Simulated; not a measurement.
# Pb2Pd4Y2, PBE: a self-consistent calculation at fixed positions

Program: an electronic-structure code (development build), plane waves with its own PAW datasets. The cell is strained, with displaced atoms. It was generated, and needn't be a real material.

## Input

Lengths are in Å, energies in eV and positions fractional. Keys for the starting density, mixing and convergence are left out.

```yaml
crystal:
  lattice:
    - [-3.445243, 6.747744, 3.38632]
    - [3.409162, -0.027227, 3.404694]
    - [3.414635, 3.374919, -0.032701]
  atoms:
    - { symbol: Pb, position: [0.980427, 0.007886, 0.014003] }
    - { symbol: Pb, position: [0.452923, 0.561142, 0.935924] }
    - { symbol: Pd, position: [0.113517, 0.382454, 0.21164] }
    - { symbol: Pd, position: [0.612946, 0.910723, 0.220131] }
    - { symbol: Pd, position: [0.398757, 0.068398, 0.760321] }
    - { symbol: Pd, position: [0.883247, 0.63101, 0.773127] }
    - { symbol: "Y", position: [0.278159, 0.739712, 0.487701] }
    - { symbol: "Y", position: [0.760617, 0.255739, 0.50875] }
kpoints:
  mp_grid: { grid: [3, 5, 5], shift: [0.0, 0.0, 0.0] }
magnetization:
  spin_polarized: false
scf:
  occupations: { method: fermi_dirac }
  lower_state_search: "off"
hamiltonian:
  pseudopotentials: { kind: paw }
  xc: pbe
basis:
  ecutwfc: 420
```

## Result

- Free energy: -59404.1230 eV per cell, -7425.5154 eV per atom (its zero depends on the PAW datasets)
- Energy extrapolated to zero smearing: -59404.0610 eV per cell
- Valence electrons: 122
- k-points at the start of the run: 38
- Spin: not polarised

Electrons near each atom are the smooth valence density's integral over a sphere (radii in Å: Pb 1.40, Pd 1.40, Y 1.40). The spheres may overlap, only waves up to 11 Å⁻¹ are summed, and the values aren't ionic charges.

| Atom | Electrons |
|---|---|
| Pb 1 | 12.17 |
| Pb 2 | 12.49 |
| Pd 3 | 17.38 |
| Pd 4 | 17.36 |
| Pd 5 | 17.66 |
| Pd 6 | 17.31 |
| Y 7 | 9.08 |
| Y 8 | 8.97 |

Long-wave Fourier components of the smooth valence density, as the integral over the cell of the density times exp(-iG·r), in electrons:

| h k l | d, Å | Re | Im |
|---|---|---|---|
| 1 0 0 | 7.861 | -1.68 | -0.77 |
| 0 1 0 | 4.124 | 4.77 | 5.70 |
| 0 1 1 | 4.104 | -5.55 | 0.47 |
| 1 0 1 | 4.098 | 2.54 | -6.34 |
| 0 0 1 | 3.953 | 13.4 | 3.21 |
| 1 -1 0 | 3.945 | -9.50 | 10.5 |
| 2 0 0 | 3.930 | 13.5 | 10.5 |
| 1 1 1 | 3.903 | -0.58 | 4.12 |
| 1 -1 -1 | 3.421 | -21.7 | 6.68 |
| 1 1 0 | 3.416 | -21.9 | -1.36 |
| 2 0 1 | 3.381 | -23.6 | 4.23 |
| 1 0 -1 | 3.150 | 3.14 | 3.27 |
| 2 -1 0 | 3.130 | 13.2 | -2.79 |
| 2 1 1 | 3.096 | -3.62 | -4.15 |

This state isn't known to be the ground state.
